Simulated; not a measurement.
# Si4Tm4Cu4, r2SCAN: a self-consistent calculation at fixed positions

Program: an electronic-structure code (development build), plane waves with its own PAW datasets. The cell is strained, with displaced atoms. It was generated, and needn't be a real material.

## Input

Lengths are in Å, energies in eV and positions fractional. Keys for the starting density, mixing and convergence are left out.

```yaml
crystal:
  lattice:
    - [6.356127, 3.523862, 0.00133]
    - [-2.112593, 3.513269, -0.083741]
    - [4.308154, -0.119854, 7.284004]
  atoms:
    - { symbol: Si, position: [0.292215, 0.374597, 0.743942] }
    - { symbol: Si, position: [0.782825, 0.872755, 0.750076] }
    - { symbol: Si, position: [0.214198, 0.096798, 0.248644] }
    - { symbol: Si, position: [0.713946, 0.617536, 0.252669] }
    - { symbol: Tm, position: [0.004008, 0.983367, 0.992611] }
    - { symbol: Tm, position: [0.49497, 0.509148, 0.008389] }
    - { symbol: Tm, position: [0.230312, 0.744691, 0.518328] }
    - { symbol: Tm, position: [0.743723, 0.253024, 0.500698] }
    - { symbol: Cu, position: [0.047194, 0.636488, 0.249322] }
    - { symbol: Cu, position: [0.553042, 0.113304, 0.245587] }
    - { symbol: Cu, position: [0.461134, 0.866089, 0.735552] }
    - { symbol: Cu, position: [0.967092, 0.366483, 0.753317] }
kpoints:
  mp_grid: { grid: [3, 5, 3], shift: [0.5, 0.0, 0.5] }
magnetization:
  spin_polarized: false
scf:
  occupations: { method: fermi_dirac }
  lower_state_search: standard
hamiltonian:
  pseudopotentials: { kind: paw }
  xc: r2scan
basis:
  ecutwfc: 500
```

## Result

- Free energy: -80775.6630 eV per cell, -6731.3053 eV per atom (its zero depends on the PAW datasets)
- Energy extrapolated to zero smearing: -80775.0271 eV per cell
- Valence electrons: 184
- k-points at the start of the run: 23
- Spin: not polarised

Electrons near each atom are the smooth valence density's integral over a sphere (radii in Å: Si 1.40, Tm 1.40, Cu 1.40). The spheres may overlap, only waves up to 11 Å⁻¹ are summed, and the values aren't ionic charges.

| Atom | Electrons |
|---|---|
| Si 1 | 3.59 |
| Si 2 | 3.49 |
| Si 3 | 3.58 |
| Si 4 | 3.50 |
| Tm 5 | 20.91 |
| Tm 6 | 20.92 |
| Tm 7 | 20.92 |
| Tm 8 | 20.94 |
| Cu 9 | 18.88 |
| Cu 10 | 18.83 |
| Cu 11 | 18.85 |
| Cu 12 | 18.86 |

Long-wave Fourier components of the smooth valence density, as its integral over the cell times exp(-iG·r), in electrons:

| h k l | d, Å | Re | Im |
|---|---|---|---|
| 0 0 1 | 7.237 | -0.75 | 2.32 |
| 1 0 0 | 6.494 | 1.92 | -1.03 |
| 1 0 1 | 6.490 | 3.35 | 1.37 |
| 1 0 -1 | 4.020 | -3.19 | -2.66 |
| 1 0 2 | 4.018 | -3.83 | 6.88 |
| 0 1 -1 | 3.982 | 0.22 | 1.71 |
| 0 1 0 | 3.899 | 0.79 | 4.83 |
| 2 0 1 | 3.632 | 33.5 | 5.73 |
| 1 -1 1 | 3.622 | 33.5 | 1.44 |
| 0 0 2 | 3.619 | -0.63 | -7.67 |
| 1 1 0 | 3.514 | 35.9 | 4.25 |
| 1 -1 2 | 3.286 | 47.9 | -0.19 |
| 2 0 0 | 3.247 | 47.1 | -9.72 |
| 2 0 2 | 3.245 | -45.8 | 0.74 |

This state isn't known to be the ground state.
